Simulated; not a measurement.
# Sb4Yb2Mg4, PBE: a self-consistent calculation at fixed positions

Program: an electronic-structure code (development build), plane waves with its own PAW datasets. The cell is strained, with displaced atoms. It was generated, and needn't be a real material.

## Input

Lengths are in Å, energies in eV and positions fractional. Keys for the starting density, mixing and convergence are left out.

```yaml
crystal:
  lattice:
    - [6.972479, 4.134881, 0.09827]
    - [-2.253204, 4.011982, -0.051641]
    - [4.734382, 0.034931, 7.562431]
  atoms:
    - { symbol: Sb, position: [0.176583, 0.064541, 0.24822] }
    - { symbol: Sb, position: [0.721367, 0.647851, 0.241138] }
    - { symbol: Sb, position: [0.28087, 0.380277, 0.742189] }
    - { symbol: Sb, position: [0.776264, 0.85999, 0.741299] }
    - { symbol: Yb, position: [0.001123, 0.025217, 0.040392] }
    - { symbol: Yb, position: [0.497863, 0.526214, 0.017232] }
    - { symbol: Mg, position: [0.04556, 0.32538, 0.643272] }
    - { symbol: Mg, position: [0.49738, 0.829354, 0.652854] }
    - { symbol: Mg, position: [0.500612, 0.159503, 0.363635] }
    - { symbol: Mg, position: [0.993724, 0.66531, 0.362921] }
kpoints:
  mp_grid: { grid: [3, 4, 3], shift: [0.0, 0.0, 0.5] }
magnetization:
  spin_polarized: false
scf:
  occupations: { method: fermi_dirac }
  lower_state_search: "off"
hamiltonian:
  pseudopotentials: { kind: paw }
  xc: pbe
basis:
  ecutwfc: 420
```

## Result

- Free energy: -61228.1625 eV per cell, -6122.8163 eV per atom (its zero depends on the PAW datasets)
- Energy extrapolated to zero smearing: -61228.0937 eV per cell
- Valence electrons: 148
- k-points at the start of the run: 19
- Spin: not polarised

Electrons near each atom are the smooth valence density's integral over a sphere (radii in Å: Sb 1.40, Yb 1.40, Mg 1.40). The spheres may overlap, only waves up to 11 Å⁻¹ are summed, and the values aren't ionic charges.

| Atom | Electrons |
|---|---|
| Sb 1 | 13.39 |
| Sb 2 | 13.34 |
| Sb 3 | 13.37 |
| Sb 4 | 13.25 |
| Yb 5 | 22.08 |
| Yb 6 | 21.98 |
| Mg 7 | 9.00 |
| Mg 8 | 8.96 |
| Mg 9 | 8.95 |
| Mg 10 | 9.07 |

Long-wave Fourier components of the smooth valence density, as its integral over the cell times exp(-iG·r), in electrons:

| h k l | d, Å | Re | Im |
|---|---|---|---|
| 0 0 1 | 7.484 | 20.0 | -7.13 |
| 1 0 1 | 7.200 | 2.64 | -6.30 |
| 1 0 0 | 7.053 | 2.87 | -1.45 |
| 0 1 -1 | 4.425 | -4.06 | 8.42 |
| 0 1 0 | 4.369 | 3.13 | 5.90 |
| 1 0 2 | 4.296 | -5.50 | -5.96 |
| 1 0 -1 | 4.202 | -3.69 | 7.99 |
| 2 0 1 | 4.051 | 1.73 | -9.15 |
| 1 1 0 | 4.042 | -0.21 | -6.85 |
| 1 -1 1 | 3.959 | -0.16 | 0.45 |
| 0 0 2 | 3.742 | -14.6 | -16.1 |
| 2 0 2 | 3.600 | 57.8 | -2.12 |
| 1 1 -1 | 3.568 | 61.3 | 4.87 |
| 1 -1 2 | 3.547 | 30.6 | -14.6 |

This state isn't known to be the ground state.
